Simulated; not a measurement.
# Ag4Pr6, r2SCAN: a self-consistent calculation at fixed positions

Program: an electronic-structure code (development build), plane waves with its own PAW datasets. The cell is a known structure type with other elements put in, at an estimated volume. It was generated, and needn't be a real material.

## Input

Lengths are in Å, energies in eV and positions fractional. Keys for the starting density, mixing and convergence are left out.

```yaml
crystal:
  lattice:
    - [8.290282, 0.0, 0.0]
    - [0.0, 8.290282, 0.0]
    - [0.0, 0.0, 4.019126]
  atoms:
    - { symbol: Ag, position: [0.63399, 0.13399, 0.0] }
    - { symbol: Ag, position: [0.86601, 0.63399, 0.0] }
    - { symbol: Ag, position: [0.36601, 0.86601, 0.0] }
    - { symbol: Ag, position: [0.13399, 0.36601, 0.0] }
    - { symbol: Pr, position: [0.0, 0.0, 0.0] }
    - { symbol: Pr, position: [0.5, 0.5, 0.0] }
    - { symbol: Pr, position: [0.16226, 0.66226, 0.5] }
    - { symbol: Pr, position: [0.33774, 0.16226, 0.5] }
    - { symbol: Pr, position: [0.83774, 0.33774, 0.5] }
    - { symbol: Pr, position: [0.66226, 0.83774, 0.5] }
kpoints:
  mp_grid: { grid: [2, 2, 5], shift: [0.5, 0.5, 0.5] }
magnetization:
  spin_polarized: false
scf:
  occupations: { method: fermi_dirac }
  lower_state_search: standard
hamiltonian:
  pseudopotentials: { kind: paw }
  xc: r2scan
basis:
  ecutwfc: 500
```

## Result

- Free energy: -72100.8280 eV per cell, -7210.0828 eV per atom (its zero depends on the PAW datasets)
- Energy extrapolated to zero smearing: -72099.8733 eV per cell
- Valence electrons: 154
- k-points at the start of the run: 10 (the crystal's symmetry wasn't imposed)
- Spin: not polarised

Electrons near each atom are the smooth valence density's integral over a sphere (radii in Å: Ag 1.40, Pr 1.40). The spheres may overlap, only waves up to 11 Å⁻¹ are summed, and the values aren't ionic charges.

| Atom | Electrons |
|---|---|
| Ag 1 | 18.19 |
| Ag 2 | 18.19 |
| Ag 3 | 18.19 |
| Ag 4 | 18.19 |
| Pr 5 | 10.41 |
| Pr 6 | 10.41 |
| Pr 7 | 10.39 |
| Pr 8 | 10.39 |
| Pr 9 | 10.39 |
| Pr 10 | 10.39 |

Long-wave Fourier components of the smooth valence density, as its integral over the cell times exp(-iG·r), in electrons:

| h k l | d, Å | Re | Im |
|---|---|---|---|
| 1 1 0 | 5.862 | -20.9 | 0.00 |
| 1 -1 0 | 5.862 | -20.9 | 0.00 |
| 0 2 0 | 4.145 | -5.38 | 0.00 |
| 2 0 0 | 4.145 | -5.38 | 0.00 |
| 0 0 1 | 4.019 | 44.4 | 0.00 |
| 1 2 0 | 3.708 | 20.9 | -0.01 |
| 1 -2 0 | 3.708 | -20.9 | -0.01 |
| 2 1 0 | 3.708 | -20.9 | 0.01 |
| 2 -1 0 | 3.708 | 20.9 | 0.01 |
| 1 1 1 | 3.315 | -4.53 | 0.00 |
| 1 1 -1 | 3.315 | -4.53 | 0.00 |
| 1 -1 1 | 3.315 | -4.53 | 0.00 |
| 1 -1 -1 | 3.315 | -4.53 | 0.00 |
| 2 2 0 | 2.931 | 15.6 | -0.01 |

This state isn't known to be the ground state.
